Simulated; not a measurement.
# Pd6Tl6Y6, PBE: a self-consistent calculation at fixed positions

Program: an electronic-structure code (development build), plane waves with its own PAW datasets. The cell is a slab in vacuum. It was generated, and needn't be a real material.

## Input

Lengths are in Å, energies in eV and positions fractional. Keys for the starting density, mixing and convergence are left out.

```yaml
crystal:
  lattice:
    - [3.817041, 0.0, 0.0]
    - [0.097644, -7.975333, 0.0]
    - [0.0, 0.0, 22.780773]
  atoms:
    - { symbol: Pd, position: [0.487176, 0.424787, 0.261553] }
    - { symbol: Pd, position: [0.463637, 0.92073, 0.558165] }
    - { symbol: Tl, position: [0.008574, 0.808879, 0.03467] }
    - { symbol: Tl, position: [0.003389, 0.294794, 0.336293] }
    - { symbol: Tl, position: [0.990032, 0.299713, 0.189059] }
    - { symbol: Tl, position: [0.983736, 0.797707, 0.482339] }
    - { symbol: Tl, position: [0.977448, 0.678318, 0.259615] }
    - { symbol: Tl, position: [0.984134, 0.163681, 0.554984] }
    - { symbol: Pd, position: [0.983414, 0.429269, 0.062081] }
    - { symbol: Pd, position: [0.991632, 0.916142, 0.361739] }
    - { symbol: Pd, position: [0.010375, 0.930015, 0.163683] }
    - { symbol: Pd, position: [0.000865, 0.422106, 0.460347] }
    - { symbol: "Y", position: [0.487302, 0.647593, 0.13607] }
    - { symbol: "Y", position: [0.481721, 0.123882, 0.434581] }
    - { symbol: "Y", position: [0.499212, 0.141966, 0.087692] }
    - { symbol: "Y", position: [0.468918, 0.63671, 0.387788] }
    - { symbol: "Y", position: [0.486643, 0.013943, 0.262173] }
    - { symbol: "Y", position: [0.49542, 0.497277, 0.559622] }
kpoints:
  mp_grid: { grid: [5, 3, 1], shift: [0.0, 0.0, 0.0] }
magnetization:
  spin_polarized: false
scf:
  occupations: { method: fermi_dirac, width: 0.0874 }
  lower_state_search: "off"
hamiltonian:
  pseudopotentials: { kind: paw }
  xc: pbe
basis:
  ecutwfc: 420
```

## Result

- Free energy: -133601.2506 eV per cell, -7422.2917 eV per atom (its zero depends on the PAW datasets)
- Energy extrapolated to zero smearing: -133601.0553 eV per cell
- Valence electrons: 252
- k-points at the start of the run: 8
- Spin: not polarised

Electrons near each atom are the smooth valence density's integral over a sphere (radii in Å: Pd 1.40, Tl 1.40, Y 1.40). The spheres may overlap, only waves up to 11 Å⁻¹ are summed, and the values aren't ionic charges.

| Atom | Electrons |
|---|---|
| Pd 1 | 17.40 |
| Pd 2 | 17.24 |
| Tl 3 | 11.26 |
| Tl 4 | 11.42 |
| Tl 5 | 11.42 |
| Tl 6 | 11.44 |
| Tl 7 | 11.41 |
| Tl 8 | 11.39 |
| Pd 9 | 17.14 |
| Pd 10 | 17.31 |
| Pd 11 | 17.29 |
| Pd 12 | 17.27 |
| Y 13 | 8.78 |
| Y 14 | 8.80 |
| Y 15 | 8.76 |
| Y 16 | 8.81 |
| Y 17 | 8.80 |
| Y 18 | 8.74 |

Long-wave Fourier components of the smooth valence density, as the integral over the cell of the density times exp(-iG·r), in electrons:

| h k l | d, Å | Re | Im |
|---|---|---|---|
| 0 0 1 | 22.781 | -48.7 | -119 |
| 0 0 2 | 11.390 | 27.4 | -24.8 |
| 0 1 0 | 7.975 | 2.22 | 0.83 |
| 0 0 3 | 7.594 | -25.7 | -4.31 |
| 0 1 1 | 7.527 | -12.2 | 8.84 |
| 0 1 -1 | 7.527 | -8.40 | -5.28 |
| 0 1 2 | 6.533 | 2.55 | -1.08 |
| 0 1 -2 | 6.533 | 5.23 | 11.7 |
| 0 0 4 | 5.695 | 11.9 | -34.0 |
| 0 1 3 | 5.500 | -3.46 | 7.92 |
| 0 1 -3 | 5.500 | -8.67 | -4.66 |
| 0 1 4 | 4.635 | -25.9 | -3.98 |
| 0 1 -4 | 4.635 | -19.8 | -0.13 |
| 0 0 5 | 4.556 | -0.76 | -0.73 |

This state isn't known to be the ground state.
